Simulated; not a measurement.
# KRh, a composed functional: a self-consistent calculation at fixed positions

Program: an electronic-structure code (development build), plane waves with its own PAW datasets. The cell is a known structure type with other elements put in, at an estimated volume. It was generated, and needn't be a real material.

## Input

Lengths are in Å, energies in eV and positions fractional. Keys for the starting density, mixing and convergence are left out.

```yaml
crystal:
  lattice:
    - [3.373385, 0.0, 0.0]
    - [-1.686693, 2.921441, 0.0]
    - [0.0, 0.0, 5.225779]
  atoms:
    - { symbol: K, position: [0.3333, 0.6667, 0.5] }
    - { symbol: Rh, position: [0.0, 0.0, 0.0], spin: 1.0 }
kpoints:
  mp_grid: { grid: [6, 6, 4], shift: [0, 0, 0] }
magnetization:
  spin_polarized: true
scf:
  occupations: { method: gaussian, width: 0.0212 }
hamiltonian:
  pseudopotentials: { kind: paw }
  xc:
    exchange: pbe
    correlation: pbe
    exx: [{ coeff: 0.359, omega: 1.158 }, { coeff: 0.139 }]
basis:
  ecutwfc: 420
```

## Result

- Free energy: -7942.4547 eV per cell, -3971.2274 eV per atom (its zero depends on the PAW datasets)
- Energy extrapolated to zero smearing: -7942.4547 eV per cell
- Valence electrons: 26
- k-points at the start of the run: 39
- Spin: collinear
- Total spin moment of the cell: about 1.1 μB

Electrons near each atom are the smooth valence density's integral over a sphere (radii in Å: K 1.40, Rh 1.40). The spheres may overlap, only waves up to 11 Å⁻¹ are summed, and the values aren't ionic charges. The spin moments are the program's own, from other spheres that don't overlap.

| Atom | Electrons | Spin moment, μB |
|---|---|---|
| K 1 | 7.92 | -0.02 |
| Rh 2 | 15.86 | 1.10 |

Long-wave Fourier components of the smooth valence density, as its integral over the cell times exp(-iG·r), in electrons:

| h k l | d, Å | Re | Im |
|---|---|---|---|
| 0 0 1 | 5.226 | 7.50 | 0.00 |
| 0 1 0 | 2.921 | 8.12 | 4.27 |
| 1 0 0 | 2.921 | 8.10 | -4.27 |
| 1 -1 0 | 2.921 | 8.08 | 4.26 |
| 0 0 2 | 2.613 | 13.5 | -0.01 |
| 0 1 1 | 2.550 | 11.3 | -3.71 |
| 0 1 -1 | 2.550 | 11.4 | -3.71 |
| 1 0 1 | 2.550 | 11.3 | 3.71 |
| 1 0 -1 | 2.550 | 11.4 | 3.71 |
| 1 -1 1 | 2.550 | 11.4 | -3.71 |
| 1 -1 -1 | 2.550 | 11.3 | -3.71 |
| 0 1 2 | 1.948 | 4.91 | 2.45 |
| 0 1 -2 | 1.948 | 5.04 | 2.44 |
| 1 0 2 | 1.948 | 4.87 | -2.44 |

This state isn't known to be the ground state.
